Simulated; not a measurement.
# NPbCa3, PBE: a self-consistent calculation at fixed positions

Program: an electronic-structure code (development build), plane waves with its own PAW datasets. The cell is a known structure type with other elements put in, then strained and with its atoms displaced. It was generated, and needn't be a real material.

## Input

Lengths are in Å, energies in eV and positions fractional. Keys for the starting density, mixing and convergence are left out.

```yaml
crystal:
  lattice:
    - [4.826545, 0.031011, 0.032154]
    - [0.031011, 4.913996, 0.000112]
    - [0.032154, 0.000112, 4.891257]
  atoms:
    - { symbol: "N", position: [0.532897, 0.510669, 0.503941] }
    - { symbol: Pb, position: [0.979943, 0.019256, 0.981579] }
    - { symbol: Ca, position: [0.979055, 0.478753, 0.534515] }
    - { symbol: Ca, position: [0.478894, 0.994766, 0.477149] }
    - { symbol: Ca, position: [0.48277, 0.478351, 0.051692] }
kpoints:
  mp_grid: { grid: [4, 4, 4], shift: [0.0, 0.5, 0.5] }
magnetization:
  spin_polarized: false
scf:
  occupations: { method: fermi_dirac }
  lower_state_search: "off"
hamiltonian:
  pseudopotentials: { kind: paw }
  xc: pbe
basis:
  ecutwfc: 420
```

## Result

- Free energy: -17744.2508 eV per cell, -3548.8502 eV per atom (its zero depends on the PAW datasets)
- Energy extrapolated to zero smearing: -17744.1912 eV per cell
- Valence electrons: 49
- k-points at the start of the run: 32
- Spin: not polarised

Electrons near each atom are the smooth valence density's integral over a sphere (radii in Å: N 1.02, Pb 1.40, Ca 1.40). The spheres may overlap, only waves up to 11 Å⁻¹ are summed, and the values aren't ionic charges.

| Atom | Electrons |
|---|---|
| N 1 | 4.77 |
| Pb 2 | 12.16 |
| Ca 3 | 8.66 |
| Ca 4 | 8.54 |
| Ca 5 | 8.61 |

Long-wave Fourier components of the smooth valence density, as its integral over the cell times exp(-iG·r), in electrons:

| h k l | d, Å | Re | Im |
|---|---|---|---|
| 0 1 0 | 4.914 | -1.33 | -2.82 |
| 0 0 1 | 4.891 | -1.60 | -0.53 |
| 1 0 0 | 4.826 | -1.31 | 1.50 |
| 0 1 -1 | 3.467 | 6.43 | -2.15 |
| 0 1 1 | 3.466 | 6.53 | -0.85 |
| 1 1 0 | 3.465 | 6.32 | -2.21 |
| 1 0 1 | 3.458 | 5.89 | 4.73 |
| 1 -1 0 | 3.421 | 5.99 | 0.75 |
| 1 0 -1 | 3.413 | 7.10 | -5.43 |
| 1 1 1 | 2.840 | 19.6 | 3.29 |
| 1 -1 1 | 2.816 | 18.6 | 1.29 |
| 1 1 -1 | 2.815 | 18.2 | 5.53 |
| 1 -1 -1 | 2.791 | 19.0 | 3.73 |
| 0 2 0 | 2.457 | 22.1 | 1.02 |

This state isn't known to be the ground state.
